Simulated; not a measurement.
# CrS2LiSe, HSE06: a self-consistent calculation at fixed positions

Program: an electronic-structure code (development build), plane waves with its own PAW datasets. The cell is a crystal's, with a point defect. It was generated, and needn't be a real material.

## Input

Lengths are in Å, energies in eV and positions fractional. Keys for the starting density, mixing and convergence are left out.

```yaml
crystal:
  lattice:
    - [1.918223, 3.307454, 0.009526]
    - [-1.934574, 3.316894, 0.00241]
    - [0.012395, 0.012005, 6.687772]
  atoms:
    - { symbol: Cr, position: [0.004418, 0.99514, 0.995665], spin: 3.0 }
    - { symbol: S, position: [0.342885, 0.327945, 0.227034], spin: 0.0 }
    - { symbol: S, position: [0.679327, 0.656013, 0.766297], spin: 0.0 }
    - { symbol: Li, position: [0.011317, 0.998591, 0.506015], spin: 0.0 }
    - { symbol: Se, position: [0.265072, 0.510044, 0.745001], spin: 0.0 }
kpoints:
  mp_grid: { grid: [3, 3, 2], shift: [0, 0, 0] }
magnetization:
  spin_polarized: true
scf:
  occupations: { method: fermi_dirac }
hamiltonian:
  pseudopotentials: { kind: paw }
  xc: hse06
basis:
  ecutwfc: 420
```

## Result

The hybrid ran on the mesh above. Its free energy and density were then corrected to a 5×5×3 mesh, by adding the change that a PBE run showed between the two meshes.

- Free energy: -10854.9519 eV per cell, -2170.9904 eV per atom (its zero depends on the PAW datasets)
- Valence electrons: 45
- k-points at the start of the run: 10
- Spin: collinear
- Total spin moment of the cell: about 3.4 μB

Electrons near each atom are the smooth valence density's integral over a sphere (radii in Å: Cr 1.40, S 1.32, Li 1.40, Se 1.40). The spheres may overlap, only waves up to 11 Å⁻¹ are summed, and the values aren't ionic charges. The spin moments are the program's own, from other spheres that don't overlap.

| Atom | Electrons | Spin moment, μB |
|---|---|---|
| Cr 1 | 13.07 | 3.33 |
| S 2 | 5.25 | -0.15 |
| S 3 | 6.26 | -0.01 |
| Li 4 | 2.71 | 0.01 |
| Se 5 | 16.19 | -0.02 |

Long-wave Fourier components of the smooth valence density, as its integral over the cell times exp(-iG·r), in electrons:

| h k l | d, Å | Re | Im |
|---|---|---|---|
| 0 0 1 | 6.688 | 10.9 | 14.8 |
| 0 0 2 | 3.344 | -5.77 | -0.59 |
| 0 1 0 | 3.338 | -2.90 | 0.97 |
| 1 0 0 | 3.323 | 7.72 | -11.8 |
| 1 1 0 | 3.312 | 10.6 | 11.5 |
| 0 1 -1 | 2.988 | 12.8 | 10.8 |
| 0 1 1 | 2.985 | 2.39 | -10.6 |
| 1 0 1 | 2.982 | 13.5 | -0.19 |
| 1 1 1 | 2.972 | 0.87 | 1.89 |
| 1 0 -1 | 2.970 | 0.83 | 0.47 |
| 1 1 -1 | 2.964 | 13.3 | -2.09 |
| 0 1 -2 | 2.364 | 20.7 | -1.24 |
| 1 0 2 | 2.363 | 10.5 | 8.99 |
| 0 1 2 | 2.361 | 19.4 | 0.59 |

This state isn't known to be the ground state. A hybrid can settle in a wrong state on a partly filled d or f shell, so these values are doubtful.
